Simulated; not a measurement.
# N4O8ZnF6B, PBE: a self-consistent calculation at fixed positions

Program: an electronic-structure code (development build), plane waves with its own PAW datasets. The cell is a stack of two films. It was generated, and needn't be a real material.

## Input

Lengths are in Å, energies in eV and positions fractional. Keys for the starting density, mixing and convergence are left out.

```yaml
crystal:
  lattice:
    - [6.039099, -0.069774, 0.11645]
    - [0.058039, -4.753362, 0.180391]
    - [0.188432, -0.350919, 9.562629]
  atoms:
    - { symbol: "N", position: [0.63633, 0.795322, 0.245386] }
    - { symbol: "N", position: [0.091325, 0.271234, 0.384446] }
    - { symbol: "N", position: [0.803606, 0.795177, 0.075535] }
    - { symbol: "N", position: [0.938488, 0.272458, 0.553922] }
    - { symbol: O, position: [0.527214, 0.98468, 0.240957] }
    - { symbol: O, position: [0.21076, 0.467414, 0.375057] }
    - { symbol: O, position: [0.908773, 0.600832, 0.071935] }
    - { symbol: O, position: [0.826862, 0.091024, 0.545379] }
    - { symbol: O, position: [0.670829, 0.592484, 0.334436] }
    - { symbol: O, position: [0.051314, 0.102851, 0.29192] }
    - { symbol: O, position: [0.350719, 0.983285, 0.610124] }
    - { symbol: O, position: [0.38144, 0.494208, 0.014433] }
    - { symbol: Zn, position: [0.699776, 0.920168, 0.922535] }
    - { symbol: F, position: [0.519047, 0.319285, 0.968494] }
    - { symbol: F, position: [0.341564, 0.76139, 0.847176] }
    - { symbol: F, position: [0.241925, 0.222845, 0.779875] }
    - { symbol: F, position: [0.855398, 0.522365, 0.859534] }
    - { symbol: F, position: [0.598424, 0.630585, 0.65038] }
    - { symbol: F, position: [0.685867, 0.143347, 0.740385] }
    - { symbol: B, position: [0.196827, 0.421827, 0.907352] }
kpoints:
  mp_grid: { grid: [3, 4, 2], shift: [0.0, 0.0, 0.5] }
magnetization:
  spin_polarized: false
scf:
  occupations: { method: fermi_dirac }
  lower_state_search: "off"
hamiltonian:
  pseudopotentials: { kind: paw }
  xc: pbe
basis:
  ecutwfc: 420
```

## Result

- Free energy: -14362.4000 eV per cell, -718.1200 eV per atom (its zero depends on the PAW datasets)
- Energy extrapolated to zero smearing: -14362.1571 eV per cell
- Valence electrons: 125
- k-points at the start of the run: 12
- Spin: not polarised

Electrons near each atom are the smooth valence density's integral over a sphere (radii in Å: N 1.02, O 0.95, Zn 1.40, F 0.96, B 1.15). The spheres may overlap, only waves up to 11 Å⁻¹ are summed, and the values aren't ionic charges.

| Atom | Electrons |
|---|---|
| N 1 | 6.60 |
| N 2 | 6.17 |
| N 3 | 6.09 |
| N 4 | 5.63 |
| O 5 | 6.25 |
| O 6 | 5.99 |
| O 7 | 6.19 |
| O 8 | 6.06 |
| O 9 | 5.84 |
| O 10 | 5.84 |
| O 11 | 5.07 |
| O 12 | 6.02 |
| Zn 13 | 11.80 |
| F 14 | 7.05 |
| F 15 | 6.58 |
| F 16 | 6.60 |
| F 17 | 6.59 |
| F 18 | 6.41 |
| F 19 | 6.61 |
| B 20 | 2.64 |

Long-wave Fourier components of the smooth valence density, as its integral over the cell times exp(-iG·r), in electrons:

| h k l | d, Å | Re | Im |
|---|---|---|---|
| 0 0 1 | 9.537 | 12.9 | 11.6 |
| 1 0 0 | 6.035 | -11.7 | 16.8 |
| 1 0 1 | 5.189 | -11.6 | -1.30 |
| 1 0 -1 | 5.015 | -9.57 | 16.5 |
| 0 0 2 | 4.769 | -2.52 | 16.9 |
| 0 1 0 | 4.743 | 0.39 | -1.35 |
| 0 1 1 | 4.378 | -1.39 | 16.4 |
| 0 1 -1 | 4.127 | -12.6 | 10.0 |
| 1 0 2 | 3.812 | 12.9 | 7.26 |
| 1 1 0 | 3.769 | -18.4 | -5.17 |
| 1 -1 0 | 3.690 | 8.89 | 18.9 |
| 1 0 -2 | 3.675 | -2.06 | 1.97 |
| 1 1 1 | 3.608 | -10.2 | 28.1 |
| 0 1 2 | 3.494 | -6.22 | -7.55 |

This state isn't known to be the ground state.
